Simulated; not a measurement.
# In2Te4Pb2, PBE: a self-consistent calculation at fixed positions

Program: an electronic-structure code (development build), plane waves with its own PAW datasets. The cell is a known structure type with other elements put in, at an estimated volume. It was generated, and needn't be a real material.

## Input

Lengths are in Å, energies in eV and positions fractional. Keys for the starting density, mixing and convergence are left out.

```yaml
crystal:
  lattice:
    - [0.0, 6.615596, 0.0]
    - [6.615596, 0.0, 0.0]
    - [3.307798, 3.307798, -6.46149]
  atoms:
    - { symbol: In, position: [0.5, 0.5, 0.0] }
    - { symbol: In, position: [0.25, 0.75, 0.5] }
    - { symbol: Te, position: [0.375, 0.3868, 0.75] }
    - { symbol: Te, position: [0.6132, 0.125, 0.25] }
    - { symbol: Te, position: [0.875, 0.8632, 0.75] }
    - { symbol: Te, position: [0.1368, 0.625, 0.25] }
    - { symbol: Pb, position: [0.0, 0.0, 0.0] }
    - { symbol: Pb, position: [0.75, 0.25, 0.5] }
kpoints:
  mp_grid: { grid: [3, 3, 3], shift: [0.0, 0.0, 0.5] }
magnetization:
  spin_polarized: false
scf:
  occupations: { method: fermi_dirac, width: 0.1161 }
  lower_state_search: "off"
hamiltonian:
  pseudopotentials: { kind: paw }
  xc: pbe
basis:
  ecutwfc: 420
```

## Result

- Free energy: -62927.3126 eV per cell, -7865.9141 eV per atom (its zero depends on the PAW datasets)
- Energy extrapolated to zero smearing: -62927.2066 eV per cell
- Valence electrons: 118
- k-points at the start of the run: 6
- Spin: not polarised

Electrons near each atom are the smooth valence density's integral over a sphere (radii in Å: In 1.40, Te 1.40, Pb 1.40). The spheres may overlap, only waves up to 11 Å⁻¹ are summed, and the values aren't ionic charges.

| Atom | Electrons |
|---|---|
| In 1 | 11.52 |
| In 2 | 11.52 |
| Te 3 | 14.22 |
| Te 4 | 14.22 |
| Te 5 | 14.22 |
| Te 6 | 14.22 |
| Pb 7 | 12.10 |
| Pb 8 | 12.10 |

Long-wave Fourier components of the smooth valence density, as its integral over the cell times exp(-iG·r), in electrons:

| h k l | d, Å | Re | Im |
|---|---|---|---|
| 0 1 0 | 5.889 | -0.85 | 0.85 |
| 0 1 1 | 5.889 | -0.85 | -0.85 |
| 1 0 0 | 5.889 | -0.85 | -0.85 |
| 1 0 1 | 5.889 | -0.85 | 0.85 |
| 1 1 0 | 3.789 | 36.2 | 44.8 |
| 1 1 2 | 3.789 | 36.2 | -44.8 |
| 1 -1 1 | 3.789 | 36.2 | 44.8 |
| 1 -1 -1 | 3.789 | 36.2 | -44.8 |
| 0 1 2 | 3.610 | 1.32 | -1.32 |
| 0 1 -1 | 3.610 | 1.32 | 1.32 |
| 1 0 2 | 3.610 | 1.32 | 1.32 |
| 1 0 -1 | 3.610 | 1.32 | -1.32 |
| 0 2 1 | 3.308 | -7.68 | 0.00 |
| 2 0 1 | 3.308 | -7.68 | 0.00 |

This state isn't known to be the ground state.
